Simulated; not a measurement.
# La4Te4Cu4Se4, r2SCAN +U: a self-consistent calculation at fixed positions

Program: an electronic-structure code (development build), plane waves with its own PAW datasets. The cell is a known structure type with other elements put in, at an estimated volume. It was generated, and needn't be a real material.

## Input

Lengths are in Å, energies in eV and positions fractional. Keys for the starting density, mixing and convergence are left out.

```yaml
crystal:
  lattice:
    - [6.621933, 0.0, 0.0]
    - [0.0, 7.920425, 0.0]
    - [-0.66937, 0.0, 7.58234]
  atoms:
    - { symbol: La, position: [0.35383, 0.03108, 0.22166] }
    - { symbol: La, position: [0.64617, 0.53108, 0.27834] }
    - { symbol: La, position: [0.64617, 0.96892, 0.77834] }
    - { symbol: La, position: [0.35383, 0.46892, 0.72166] }
    - { symbol: Te, position: [0.12498, 0.39784, 0.27801] }
    - { symbol: Te, position: [0.87502, 0.89784, 0.22199] }
    - { symbol: Te, position: [0.87502, 0.60216, 0.72199] }
    - { symbol: Te, position: [0.12498, 0.10216, 0.77801] }
    - { symbol: Cu, position: [0.06688, 0.66396, 0.04289] }
    - { symbol: Cu, position: [0.93312, 0.16396, 0.45711] }
    - { symbol: Cu, position: [0.93312, 0.33604, 0.95711] }
    - { symbol: Cu, position: [0.06688, 0.83604, 0.54289] }
    - { symbol: Se, position: [0.59187, 0.27128, 0.00154] }
    - { symbol: Se, position: [0.40813, 0.77128, 0.49846] }
    - { symbol: Se, position: [0.40813, 0.72872, 0.99846] }
    - { symbol: Se, position: [0.59187, 0.22872, 0.50154] }
kpoints:
  mp_grid: { grid: [3, 3, 3], shift: [0.0, 0.5, 0.0] }
magnetization:
  spin_polarized: false
scf:
  occupations: { method: gaussian, width: 0.1239 }
  lower_state_search: "off"
hamiltonian:
  pseudopotentials: { kind: paw }
  xc: r2scan
  hubbard:
    projectors: all-electron-ortho-atomic
    sites: [{ species: Cu, l: d, u_eff: 3.58 }]
basis:
  ecutwfc: 500
```

## Result

- Free energy: -101496.7620 eV per cell, -6343.5476 eV per atom (its zero depends on the PAW datasets)
- Energy extrapolated to zero smearing: -101496.7620 eV per cell
- Valence electrons: 248
- k-points at the start of the run: 10
- Spin: not polarised

Electrons near each atom are the smooth valence density's integral over a sphere (radii in Å: La 1.40, Te 1.40, Cu 1.40, Se 1.40). The spheres may overlap, only waves up to 11 Å⁻¹ are summed, and the values aren't ionic charges.

| Atom | Electrons |
|---|---|
| La 1 | 8.13 |
| La 2 | 8.13 |
| La 3 | 8.13 |
| La 4 | 8.13 |
| Te 5 | 14.23 |
| Te 6 | 14.23 |
| Te 7 | 14.23 |
| Te 8 | 14.23 |
| Cu 9 | 18.49 |
| Cu 10 | 18.49 |
| Cu 11 | 18.49 |
| Cu 12 | 18.49 |
| Se 13 | 15.27 |
| Se 14 | 15.27 |
| Se 15 | 15.27 |
| Se 16 | 15.27 |

Eigenvalues of the Hubbard occupation matrices (for one spin):

- Cu 9 3d: 0.98 0.98 0.99 0.99 0.99
- Cu 10 3d: 0.98 0.98 0.99 0.99 0.99
- Cu 11 3d: 0.98 0.98 0.99 0.99 0.99
- Cu 12 3d: 0.98 0.98 0.99 0.99 0.99

Long-wave Fourier components of the smooth valence density, as its integral over the cell times exp(-iG·r), in electrons:

| h k l | d, Å | Re | Im |
|---|---|---|---|
| 1 0 0 | 6.596 | 35.3 | 0.00 |
| 0 1 1 | 5.477 | -29.2 | 0.00 |
| 0 1 -1 | 5.477 | -29.2 | 0.00 |
| 1 1 0 | 5.069 | 27.5 | 0.00 |
| 1 -1 0 | 5.069 | -27.5 | 0.00 |
| 1 1 -1 | 4.352 | -33.2 | 0.00 |
| 1 -1 -1 | 4.352 | -33.2 | 0.00 |
| 1 1 1 | 4.088 | -10.1 | 0.00 |
| 1 -1 1 | 4.088 | -10.1 | 0.00 |
| 0 2 0 | 3.960 | -45.2 | 0.00 |
| 0 0 2 | 3.791 | 41.6 | 0.00 |
| 0 2 1 | 3.510 | 18.4 | 0.00 |
| 0 2 -1 | 3.510 | -18.4 | 0.00 |
| 0 1 2 | 3.420 | 33.5 | 0.00 |

This state isn't known to be the ground state.
